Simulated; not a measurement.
# LuS2Na, a composed functional: a self-consistent calculation at fixed positions

Program: an electronic-structure code (development build), plane waves with its own PAW datasets. The cell is a slab in vacuum. It was generated, and needn't be a real material.

## Input

Lengths are in Å, energies in eV and positions fractional. Keys for the starting density, mixing and convergence are left out.

```yaml
crystal:
  lattice:
    - [3.849233, 0.0, 0.0]
    - [2.090214, -3.259355, 0.0]
    - [0.0, 0.0, 22.18541407]
  atoms:
    - { symbol: Lu, position: [0.70308, 0.709715, 0.61686539] }
    - { symbol: S, position: [0.023185, 0.082018, 0.55732084] }
    - { symbol: S, position: [0.694393, 0.684632, 0.38313461] }
    - { symbol: Na, position: [0.416102, 0.392597, 0.46470001] }
kpoints:
  mp_grid: { grid: [6, 6, 1], shift: [0.5, 0.5, 0.0] }
magnetization:
  spin_polarized: false
scf:
  occupations: { method: fermi_dirac }
  lower_state_search: "off"
hamiltonian:
  pseudopotentials: { kind: paw }
  xc: { exchange: r2scan, correlation: pbesol }
efield:
  axis: 3
  dipole_correction: true
basis:
  ecutwfc: 500
```

## Result

- Free energy: -18064.9000 eV per cell, -4516.2250 eV per atom (its zero depends on the PAW datasets)
- Energy extrapolated to zero smearing: -18064.8156 eV per cell
- Valence electrons: 46
- k-points at the start of the run: 18
- Spin: not polarised

Electrons near each atom are the smooth valence density's integral over a sphere (radii in Å: Lu 1.40, S 1.32, Na 1.40). The spheres may overlap, only waves up to 11 Å⁻¹ are summed, and the values aren't ionic charges.

| Atom | Electrons |
|---|---|
| Lu 1 | 22.85 |
| S 2 | 5.56 |
| S 3 | 4.90 |
| Na 4 | 8.28 |

Long-wave Fourier components of the smooth valence density, as its integral over the cell times exp(-iG·r), in electrons:

| h k l | d, Å | Re | Im |
|---|---|---|---|
| 0 0 1 | 22.185 | -37.0 | 12.7 |
| 0 0 2 | 11.093 | 15.1 | -18.2 |
| 0 0 3 | 7.395 | 7.69 | 13.8 |
| 0 0 4 | 5.546 | -20.3 | -2.04 |
| 0 0 5 | 4.437 | 18.9 | -11.0 |
| 0 0 6 | 3.698 | -7.32 | 19.1 |
| 1 1 0 | 3.387 | -12.7 | -7.10 |
| 1 1 1 | 3.349 | 15.3 | -4.40 |
| 1 1 -1 | 3.349 | 1.36 | 12.6 |
| 0 1 0 | 3.259 | -8.43 | 14.2 |
| 1 0 0 | 3.240 | -9.14 | 15.9 |
| 1 1 2 | 3.240 | -9.01 | 15.6 |
| 1 1 -2 | 3.240 | 13.4 | -9.41 |
| 0 1 1 | 3.225 | -3.11 | -9.34 |

This state isn't known to be the ground state.
